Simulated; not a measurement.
# F6NaBeTlRh, a composed functional: a self-consistent calculation at fixed positions

Program: an electronic-structure code (development build), plane waves with its own PAW datasets. The cell is a crystal's, with a point defect. It was generated, and needn't be a real material.

## Input

Lengths are in Å, energies in eV and positions fractional. Keys for the starting density, mixing and convergence are left out.

```yaml
crystal:
  lattice:
    - [-0.02686, 4.207858, 4.210651]
    - [4.068229, 0.110293, 4.073498]
    - [4.09941, 4.101886, 0.079112]
  atoms:
    - { symbol: F, position: [0.767928, 0.262304, 0.236072] }
    - { symbol: F, position: [0.255428, 0.754021, 0.217565] }
    - { symbol: F, position: [0.23412, 0.75837, 0.760172] }
    - { symbol: F, position: [0.764191, 0.228109, 0.775936] }
    - { symbol: F, position: [0.211819, 0.270296, 0.774856] }
    - { symbol: F, position: [0.762712, 0.778627, 0.237174] }
    - { symbol: Na, position: [0.506635, 0.512782, 0.479834] }
    - { symbol: Be, position: [0.207747, 0.261664, 0.255513] }
    - { symbol: Tl, position: [0.758279, 0.761605, 0.746589] }
    - { symbol: Rh, position: [0.0231, 0.982587, 0.985597] }
kpoints:
  mp_grid: { grid: [4, 4, 4], shift: [0.5, 0.0, 0.0] }
magnetization:
  spin_polarized: false
scf:
  occupations: { method: fermi_dirac }
  lower_state_search: "off"
hamiltonian:
  pseudopotentials: { kind: paw }
  xc: { exchange: { rpw86: 0.46, pbe: 0.54 }, correlation: lyp }
total_charge: -2
basis:
  ecutwfc: 420
```

## Result

- Free energy: -24330.4512 eV per cell, -2433.0451 eV per atom (its zero depends on the PAW datasets)
- Energy extrapolated to zero smearing: -24330.3955 eV per cell
- Valence electrons: 85
- k-points at the start of the run: 32
- Spin: not polarised

Electrons near each atom are the smooth valence density's integral over a sphere (radii in Å: F 0.96, Na 1.40, Be 1.31, Tl 1.40, Rh 1.40). The spheres may overlap, only waves up to 11 Å⁻¹ are summed, and the values aren't ionic charges.

| Atom | Electrons |
|---|---|
| F 1 | 6.74 |
| F 2 | 6.80 |
| F 3 | 6.82 |
| F 4 | 6.77 |
| F 5 | 6.76 |
| F 6 | 6.79 |
| Na 7 | 8.88 |
| Be 8 | 1.32 |
| Tl 9 | 11.26 |
| Rh 10 | 17.26 |

Long-wave Fourier components of the smooth valence density, as its integral over the cell times exp(-iG·r), in electrons:

| h k l | d, Å | Re | Im |
|---|---|---|---|
| 1 0 0 | 4.837 | 10.5 | 7.09 |
| 1 1 1 | 4.795 | 6.88 | -7.88 |
| 0 0 1 | 4.673 | 10.5 | 8.70 |
| 0 1 0 | 4.626 | 7.73 | 10.5 |
| 1 1 0 | 4.098 | 22.9 | -0.47 |
| 0 1 1 | 4.097 | 22.2 | 2.72 |
| 1 0 1 | 4.095 | 23.1 | 1.12 |
| 2 1 1 | 2.976 | 13.8 | -1.99 |
| 1 0 -1 | 2.918 | 13.3 | -5.81 |
| 1 1 2 | 2.899 | 13.5 | 0.38 |
| 1 -1 0 | 2.894 | 12.7 | 1.01 |
| 1 2 1 | 2.877 | 13.3 | 4.95 |
| 0 1 -1 | 2.823 | 13.2 | -1.71 |
| 2 1 0 | 2.517 | 0.41 | -6.09 |

This state isn't known to be the ground state.
